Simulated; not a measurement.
# Se4Sb4I4, PBEsol with spin-orbit coupling: a self-consistent calculation at fixed positions

Program: an electronic-structure code (development build), plane waves with its own PAW datasets. The cell is a known structure type with other elements put in, at an estimated volume. It was generated, and needn't be a real material.

## Input

Lengths are in Å, energies in eV and positions fractional. Keys for the starting density, mixing and convergence are left out.

```yaml
crystal:
  lattice:
    - [8.606005, 0.0, 0.0]
    - [0.0, 10.232257, 0.0]
    - [0.0, 0.0, 4.141387]
  atoms:
    - { symbol: Se, position: [0.8404, 0.0498, 0.25] }
    - { symbol: Se, position: [0.1596, 0.9502, 0.75] }
    - { symbol: Se, position: [0.3404, 0.4502, 0.25] }
    - { symbol: Se, position: [0.6596, 0.5498, 0.75] }
    - { symbol: Sb, position: [0.1189, 0.1243, 0.25] }
    - { symbol: Sb, position: [0.8811, 0.8757, 0.75] }
    - { symbol: Sb, position: [0.6189, 0.3757, 0.25] }
    - { symbol: Sb, position: [0.3811, 0.6243, 0.75] }
    - { symbol: I, position: [0.508, 0.8276, 0.25] }
    - { symbol: I, position: [0.492, 0.1724, 0.75] }
    - { symbol: I, position: [0.008, 0.6724, 0.25] }
    - { symbol: I, position: [0.992, 0.3276, 0.75] }
kpoints:
  mp_grid: { grid: [2, 2, 4], shift: [0.5, 0.5, 0.5] }
magnetization:
  noncollinear: true
  spin_orbit: true
scf:
  occupations: { method: fermi_dirac }
hamiltonian:
  pseudopotentials: { kind: paw_fr }
  xc: pbesol
basis:
  ecutwfc: 420
```

## Result

- Free energy: -77083.8040 eV per cell, -6423.6503 eV per atom (its zero depends on the PAW datasets)
- Energy extrapolated to zero smearing: -77083.8037 eV per cell
- Valence electrons: 192
- k-points at the start of the run: 2
- Spin: spinor wavefunctions, with every site's spin moment under 0.01 μB

Electrons near each atom are the smooth valence density's integral over a sphere (radii in Å: Se 1.40, Sb 1.40, I 1.40). The spheres may overlap, only waves up to 11 Å⁻¹ are summed, and the values aren't ionic charges.

| Atom | Electrons |
|---|---|
| Se 1 | 15.03 |
| Se 2 | 15.03 |
| Se 3 | 15.03 |
| Se 4 | 15.03 |
| Sb 5 | 12.99 |
| Sb 6 | 12.99 |
| Sb 7 | 12.99 |
| Sb 8 | 12.99 |
| I 9 | 15.06 |
| I 10 | 15.06 |
| I 11 | 15.06 |
| I 12 | 15.06 |

Long-wave Fourier components of the smooth valence density, as its integral over the cell times exp(-iG·r), in electrons:

| h k l | d, Å | Re | Im |
|---|---|---|---|
| 1 1 0 | 6.586 | 28.8 | 0.00 |
| 1 -1 0 | 6.586 | 28.8 | 0.00 |
| 0 2 0 | 5.116 | 13.7 | 0.00 |
| 1 2 0 | 4.398 | -6.72 | 0.00 |
| 1 -2 0 | 4.398 | 6.72 | 0.00 |
| 2 0 0 | 4.303 | 32.8 | 0.00 |
| 2 1 0 | 3.966 | -11.4 | 0.00 |
| 2 -1 0 | 3.966 | 11.4 | 0.00 |
| 0 1 1 | 3.839 | -1.88 | 0.00 |
| 0 1 -1 | 3.839 | 1.88 | 0.00 |
| 1 1 1 | 3.506 | 20.1 | 0.00 |
| 1 1 -1 | 3.506 | -20.1 | 0.00 |
| 1 -1 1 | 3.506 | 20.1 | 0.00 |
| 1 -1 -1 | 3.506 | -20.1 | 0.00 |

This state isn't known to be the ground state.
